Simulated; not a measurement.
# Pb2I4, a composed functional: a self-consistent calculation at fixed positions

Program: an electronic-structure code (development build), plane waves with its own PAW datasets. The cell is strained, with displaced atoms. It was generated, and needn't be a real material.

## Input

Lengths are in Å, energies in eV and positions fractional. Keys for the starting density, mixing and convergence are left out.

```yaml
crystal:
  lattice:
    - [4.527516, -0.024918, -0.047725]
    - [-2.285337, 4.093376, 0.03049]
    - [-2.41713, 1.396204, 14.021591]
  atoms:
    - { symbol: Pb, position: [0.999438, 0.006346, 0.988576] }
    - { symbol: Pb, position: [0.459873, 0.444532, 0.514843] }
    - { symbol: I, position: [0.134896, 0.899747, 0.358346] }
    - { symbol: I, position: [0.940299, 0.158661, 0.623475] }
    - { symbol: I, position: [0.318705, 0.739162, 0.872128] }
    - { symbol: I, position: [0.732454, 0.301714, 0.131895] }
kpoints:
  mp_grid: { grid: [3, 3, 1], shift: [0, 0, 0] }
magnetization:
  spin_polarized: false
scf:
  occupations: { method: fermi_dirac }
hamiltonian:
  pseudopotentials: { kind: paw }
  xc:
    exchange: hjs_pbesol
    correlation: pbesol
    exx: { coeff: 0.324, omega: 0.273 }
basis:
  ecutwfc: 420
```

## Result

The hybrid ran on the mesh above. Its free energy and density were then corrected to a 5×5×2 mesh, by adding the change that a PBEsol run showed between the two meshes.

- Free energy: -53488.3545 eV per cell, -8914.7258 eV per atom (its zero depends on the PAW datasets)
- Valence electrons: 96
- k-points at the start of the run: 5
- Spin: not polarised

Electrons near each atom are the smooth valence density's integral over a sphere (radii in Å: Pb 1.40, I 1.40). The spheres may overlap, only waves up to 11 Å⁻¹ are summed, and the values aren't ionic charges.

| Atom | Electrons |
|---|---|
| Pb 1 | 11.81 |
| Pb 2 | 11.88 |
| I 3 | 15.04 |
| I 4 | 15.18 |
| I 5 | 15.13 |
| I 6 | 15.05 |

Long-wave Fourier components of the smooth valence density, as its integral over the cell times exp(-iG·r), in electrons:

| h k l | d, Å | Re | Im |
|---|---|---|---|
| 0 0 1 | 13.993 | 0.47 | 0.56 |
| 0 0 2 | 6.997 | 19.0 | -0.72 |
| 0 0 3 | 4.664 | 0.71 | 9.33 |
| 0 1 0 | 4.060 | 12.6 | -6.11 |
| 0 1 1 | 4.008 | -0.53 | 5.35 |
| 1 -1 -1 | 3.966 | 8.54 | -1.80 |
| 1 0 0 | 3.917 | 13.3 | -5.93 |
| 1 -1 0 | 3.893 | 0.14 | 0.02 |
| 1 0 -1 | 3.885 | -6.51 | 6.47 |
| 0 1 -1 | 3.799 | 7.72 | 6.94 |
| 1 -1 -2 | 3.744 | 6.39 | 3.76 |
| 0 1 2 | 3.675 | -41.0 | 4.33 |
| 1 0 1 | 3.669 | 6.95 | 4.05 |
| 1 0 -2 | 3.590 | -35.1 | 3.34 |

This state isn't known to be the ground state.
